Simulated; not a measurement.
# K2Se3Nb2, PBE with spin-orbit coupling: a self-consistent calculation at fixed positions

Program: an electronic-structure code (development build), plane waves with its own PAW datasets. The cell is a crystal's, with a point defect. It was generated, and needn't be a real material.

## Input

Lengths are in Å, energies in eV and positions fractional. Keys for the starting density, mixing and convergence are left out.

```yaml
crystal:
  lattice:
    - [3.624237, 0.062325, -0.01195]
    - [-1.758143, 3.050095, 0.024065]
    - [-0.058516, 0.102281, 16.811102]
  atoms:
    - { symbol: K, position: [0.965045, 0.919328, 0.003786] }
    - { symbol: K, position: [0.05777, 0.044326, 0.504544] }
    - { symbol: Se, position: [0.349467, 0.645903, 0.153747] }
    - { symbol: Se, position: [0.333193, 0.595397, 0.329748] }
    - { symbol: Se, position: [0.66302, 0.352019, 0.852022] }
    - { symbol: Nb, position: [0.038527, 0.034885, 0.238951], spin: 1, spin_axis: [-0.00348, 0.00608, 0.99998] }
    - { symbol: Nb, position: [0.881075, 0.963862, 0.740405], spin: 1, spin_axis: [-0.00348, 0.00608, 0.99998] }
kpoints:
  mp_grid: { grid: [6, 6, 1], shift: [0.5, 0.0, 0.0] }
magnetization:
  noncollinear: true
  spin_orbit: true
scf:
  occupations: { method: cold, width: 0.2589 }
hamiltonian:
  pseudopotentials: { kind: paw_fr }
  xc: pbe
basis:
  ecutwfc: 420
```

## Result

- Free energy: -28592.0002 eV per cell, -4084.5715 eV per atom (its zero depends on the PAW datasets)
- Energy extrapolated to zero smearing: -28592.0241 eV per cell
- Valence electrons: 92
- k-points at the start of the run: 36
- Spin: spinor wavefunctions, with every site's spin moment under 0.01 μB

Electrons near each atom are the smooth valence density's integral over a sphere (radii in Å: K 1.40, Se 1.40, Nb 1.40). The spheres may overlap, only waves up to 11 Å⁻¹ are summed, and the values aren't ionic charges.

| Atom | Electrons |
|---|---|
| K 1 | 7.88 |
| K 2 | 7.84 |
| Se 3 | 15.39 |
| Se 4 | 15.29 |
| Se 5 | 15.04 |
| Nb 6 | 11.64 |
| Nb 7 | 10.92 |

Long-wave Fourier components of the smooth valence density, as its integral over the cell times exp(-iG·r), in electrons:

| h k l | d, Å | Re | Im |
|---|---|---|---|
| 0 0 1 | 16.810 | 11.0 | -14.1 |
| 0 0 2 | 8.405 | -25.2 | 9.19 |
| 0 0 3 | 5.603 | -13.1 | 2.50 |
| 0 0 4 | 4.202 | 3.70 | -6.95 |
| 0 0 5 | 3.362 | -5.89 | 9.49 |
| 1 0 0 | 3.171 | 4.13 | -7.07 |
| 1 0 1 | 3.116 | -33.9 | 11.7 |
| 1 0 -1 | 3.116 | 25.9 | 4.04 |
| 0 1 0 | 3.080 | 0.31 | 7.34 |
| 1 -1 0 | 3.076 | 14.8 | 12.8 |
| 0 1 1 | 3.036 | 13.1 | 8.45 |
| 1 -1 -1 | 3.032 | -26.7 | -5.54 |
| 0 1 -1 | 3.023 | -20.3 | -7.59 |
| 1 -1 1 | 3.019 | 19.0 | -7.59 |

This state isn't known to be the ground state.
